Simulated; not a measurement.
# S8Tl4Au2P2, a composed functional: a self-consistent calculation at fixed positions

Program: an electronic-structure code (development build), plane waves with its own PAW datasets. The cell is strained, with displaced atoms. It was generated, and needn't be a real material.

## Input

Lengths are in Å, energies in eV and positions fractional. Keys for the starting density, mixing and convergence are left out.

```yaml
crystal:
  lattice:
    - [6.438005, -0.005833, 0.003052]
    - [-0.006022, 6.656021, -0.01145]
    - [-0.609325, -0.015192, 9.181767]
  atoms:
    - { symbol: S, position: [0.930905, 0.493686, 0.232281] }
    - { symbol: S, position: [0.155194, 0.022005, 0.771698] }
    - { symbol: S, position: [0.102883, 0.459371, 0.776752] }
    - { symbol: S, position: [0.859744, 0.036395, 0.237192] }
    - { symbol: Tl, position: [0.445659, 0.254527, 0.155912] }
    - { symbol: Tl, position: [0.554476, 0.74993, 0.81413] }
    - { symbol: S, position: [0.297791, 0.249835, 0.496759] }
    - { symbol: S, position: [0.716759, 0.754101, 0.49107] }
    - { symbol: Au, position: [0.024159, 0.485533, 0.034663] }
    - { symbol: Au, position: [0.96967, 0.007752, 0.020371] }
    - { symbol: P, position: [0.277194, 0.271336, 0.72548] }
    - { symbol: P, position: [0.736952, 0.718418, 0.277428] }
    - { symbol: Tl, position: [0.809913, 0.223175, 0.534121] }
    - { symbol: Tl, position: [0.195122, 0.740624, 0.466017] }
    - { symbol: S, position: [0.568208, 0.267438, 0.855644] }
    - { symbol: S, position: [0.445693, 0.727757, 0.144958] }
kpoints:
  mp_grid: { grid: [3, 3, 2], shift: [0.5, 0.5, 0.5] }
magnetization:
  spin_polarized: false
scf:
  occupations: { method: methfessel_paxton, width: 0.0539 }
  lower_state_search: "off"
hamiltonian:
  pseudopotentials: { kind: paw }
  xc: { exchange: { rpbe: 0.69, pbe: 0.31 }, correlation: vwn5 }
basis:
  ecutwfc: 420
```

## Result

- Free energy: -81631.0394 eV per cell, -5101.9400 eV per atom (its zero depends on the PAW datasets)
- Energy extrapolated to zero smearing: -81631.0394 eV per cell
- Valence electrons: 148
- k-points at the start of the run: 9
- Spin: not polarised

Electrons near each atom are the smooth valence density's integral over a sphere (radii in Å: S 1.32, Tl 1.40, Au 1.40, P 1.39). The spheres may overlap, only waves up to 11 Å⁻¹ are summed, and the values aren't ionic charges.

| Atom | Electrons |
|---|---|
| S 1 | 6.25 |
| S 2 | 5.69 |
| S 3 | 5.92 |
| S 4 | 5.56 |
| Tl 5 | 11.20 |
| Tl 6 | 11.16 |
| S 7 | 5.39 |
| S 8 | 5.53 |
| Au 9 | 18.25 |
| Au 10 | 17.92 |
| P 11 | 6.22 |
| P 12 | 5.35 |
| Tl 13 | 11.19 |
| Tl 14 | 11.18 |
| S 15 | 5.39 |
| S 16 | 5.34 |

Long-wave Fourier components of the smooth valence density, as the integral over the cell of the density times exp(-iG·r), in electrons:

| h k l | d, Å | Re | Im |
|---|---|---|---|
| 0 0 1 | 9.182 | 20.3 | -5.56 |
| 0 1 0 | 6.656 | -1.38 | -5.73 |
| 1 0 0 | 6.424 | 21.9 | -0.17 |
| 1 0 -1 | 5.434 | 7.62 | 7.08 |
| 0 1 -1 | 5.398 | -2.71 | -7.18 |
| 0 1 1 | 5.380 | -0.96 | -1.82 |
| 1 0 1 | 5.108 | 19.2 | -7.22 |
| 1 -1 0 | 4.627 | -0.26 | 11.3 |
| 1 1 0 | 4.618 | -0.41 | 3.83 |
| 0 0 2 | 4.591 | 20.0 | -10.6 |
| 1 1 -1 | 4.210 | -21.3 | 2.08 |
| 1 -1 -1 | 4.209 | 16.8 | 1.06 |
| 1 -1 1 | 4.059 | 1.84 | 6.87 |
| 1 1 1 | 4.045 | 3.17 | 1.90 |

This state isn't known to be the ground state.
